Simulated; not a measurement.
# MoTm2NiO5, PBE: a self-consistent calculation at fixed positions

Program: an electronic-structure code (development build), plane waves with its own PAW datasets. The cell is a known structure type with other elements put in, then strained and with its atoms displaced. It was generated, and needn't be a real material.

## Input

Lengths are in Å, energies in eV and positions fractional. Keys for the starting density, mixing and convergence are left out.

```yaml
crystal:
  lattice:
    - [0.000471, 5.506232, -0.000233]
    - [3.610134, 0.000309, -0.006515]
    - [1.815065, 2.7535, -5.393912]
  atoms:
    - { symbol: Mo, position: [0.985615, 0.989103, 0.003016] }
    - { symbol: Tm, position: [0.691928, 0.208003, 0.594474] }
    - { symbol: Tm, position: [0.298778, 0.759358, 0.395902] }
    - { symbol: Ni, position: [0.517157, 0.515265, 0.993598] }
    - { symbol: O, position: [0.092692, 0.345909, 0.301343] }
    - { symbol: O, position: [0.59397, 0.317043, 0.296303] }
    - { symbol: O, position: [0.893558, 0.650397, 0.70681] }
    - { symbol: O, position: [0.397165, 0.62951, 0.689714] }
    - { symbol: O, position: [0.510049, 0.961193, 0.984308] }
kpoints:
  mp_grid: { grid: [4, 5, 4], shift: [0.0, 0.0, 0.5] }
magnetization:
  spin_polarized: false
scf:
  occupations: { method: fermi_dirac }
  lower_state_search: "off"
hamiltonian:
  pseudopotentials: { kind: paw }
  xc: pbe
basis:
  ecutwfc: 420
```

## Result

- Free energy: -39454.5848 eV per cell, -4383.8428 eV per atom (its zero depends on the PAW datasets)
- Energy extrapolated to zero smearing: -39454.1366 eV per cell
- Valence electrons: 108
- k-points at the start of the run: 40
- Spin: not polarised

Electrons near each atom are the smooth valence density's integral over a sphere (radii in Å: Mo 1.40, Tm 1.40, Ni 1.38, O 0.95). The spheres may overlap, only waves up to 11 Å⁻¹ are summed, and the values aren't ionic charges.

| Atom | Electrons |
|---|---|
| Mo 1 | 11.98 |
| Tm 2 | 21.36 |
| Tm 3 | 21.31 |
| Ni 4 | 18.96 |
| O 5 | 5.65 |
| O 6 | 5.68 |
| O 7 | 5.64 |
| O 8 | 5.67 |
| O 9 | 5.95 |

Long-wave Fourier components of the smooth valence density, as its integral over the cell times exp(-iG·r), in electrons:

| h k l | d, Å | Re | Im |
|---|---|---|---|
| 0 0 1 | 5.391 | -6.29 | -0.07 |
| 1 0 1 | 4.904 | -21.3 | 1.46 |
| 1 0 0 | 4.904 | -23.3 | 2.78 |
| 0 1 1 | 3.427 | 2.21 | 3.69 |
| 0 1 0 | 3.420 | -6.46 | 2.71 |
| 1 1 1 | 3.019 | -14.4 | -7.36 |
| 1 -1 0 | 3.019 | -14.3 | 3.74 |
| 1 0 2 | 3.010 | 14.0 | 2.75 |
| 1 0 -1 | 3.009 | 16.1 | 3.79 |
| 2 0 1 | 2.753 | 36.8 | 0.06 |
| 0 0 2 | 2.695 | 19.5 | 1.93 |
| 1 1 2 | 2.638 | 36.6 | -0.38 |
| 1 -1 -1 | 2.637 | 35.6 | -2.75 |
| 1 1 0 | 2.631 | 40.0 | 2.17 |

This state isn't known to be the ground state.
